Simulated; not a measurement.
# Gd2S4, a composed functional: a self-consistent calculation at fixed positions

Program: an electronic-structure code (development build), plane waves with its own PAW datasets. The cell matches entry 4343635 of the Crystallography Open Database, at 1.005 times its volume per atom.

## Input

Lengths are in Å, energies in eV and positions fractional. Keys for the starting density, mixing and convergence are left out.

```yaml
crystal:
  lattice:
    - [0.0, 3.946993, 3.946993]
    - [3.946993, 0.0, 3.946993]
    - [3.946993, 3.946993, 0.0]
  atoms:
    - { symbol: Gd, position: [0.0, 0.0, 0.0], spin: 7.0 }
    - { symbol: Gd, position: [0.25, 0.25, 0.25], spin: 7.0 }
    - { symbol: S, position: [0.625, 0.625, 0.625] }
    - { symbol: S, position: [0.125, 0.625, 0.625] }
    - { symbol: S, position: [0.625, 0.625, 0.125] }
    - { symbol: S, position: [0.625, 0.125, 0.625] }
kpoints:
  mp_grid: { grid: [2, 2, 2], shift: [0, 0, 0] }
magnetization:
  spin_polarized: true
scf:
  occupations: { method: fermi_dirac }
hamiltonian:
  pseudopotentials: { kind: paw }
  xc:
    exchange: pbe
    correlation: pbe
    exx: { coeff: 0.442, omega: 0.324 }
basis:
  ecutwfc: 420
```

## Result

The hybrid ran on the mesh above. Its free energy and density were then corrected to a 4×4×4 mesh, by adding the change that a PBE run showed between the two meshes.

- Free energy: -22286.4208 eV per cell, -3714.4035 eV per atom (its zero depends on the PAW datasets)
- Valence electrons: 60
- k-points at the start of the run: 3
- Spin: collinear
- Total spin moment of the cell: about 15.3 μB

Electrons near each atom are the smooth valence density's integral over a sphere (radii in Å: Gd 1.40, S 1.32). The spheres may overlap, only waves up to 11 Å⁻¹ are summed, and the values aren't ionic charges. The spin moments are the program's own, from other spheres that don't overlap.

| Atom | Electrons | Spin moment, μB |
|---|---|---|
| Gd 1 | 15.56 | 7.43 |
| Gd 2 | 15.56 | 7.43 |
| S 3 | 5.18 | -0.05 |
| S 4 | 5.18 | -0.05 |
| S 5 | 5.18 | -0.05 |
| S 6 | 5.18 | -0.05 |

Long-wave Fourier components of the smooth valence density, as its integral over the cell times exp(-iG·r), in electrons:

| h k l | d, Å | Re | Im |
|---|---|---|---|
| 0 0 1 | 4.558 | 7.59 | -7.59 |
| 0 1 0 | 4.558 | 7.59 | -7.59 |
| 1 0 0 | 4.558 | 7.59 | -7.59 |
| 1 1 1 | 4.558 | 7.59 | 7.59 |
| 1 2 1 | 2.791 | 19.2 | 0.00 |
| 2 1 1 | 2.791 | 19.2 | 0.00 |
| 0 1 -1 | 2.791 | 19.2 | 0.00 |
| 1 0 -1 | 2.791 | 19.2 | 0.00 |
| 1 1 2 | 2.791 | 19.2 | 0.00 |
| 1 -1 0 | 2.791 | 19.2 | 0.00 |
| 0 1 2 | 2.380 | 10.4 | 10.4 |
| 0 2 1 | 2.380 | 10.4 | 10.4 |
| 1 0 2 | 2.380 | 10.4 | 10.4 |
| 1 1 -1 | 2.380 | 10.4 | -10.4 |

This state isn't known to be the ground state.
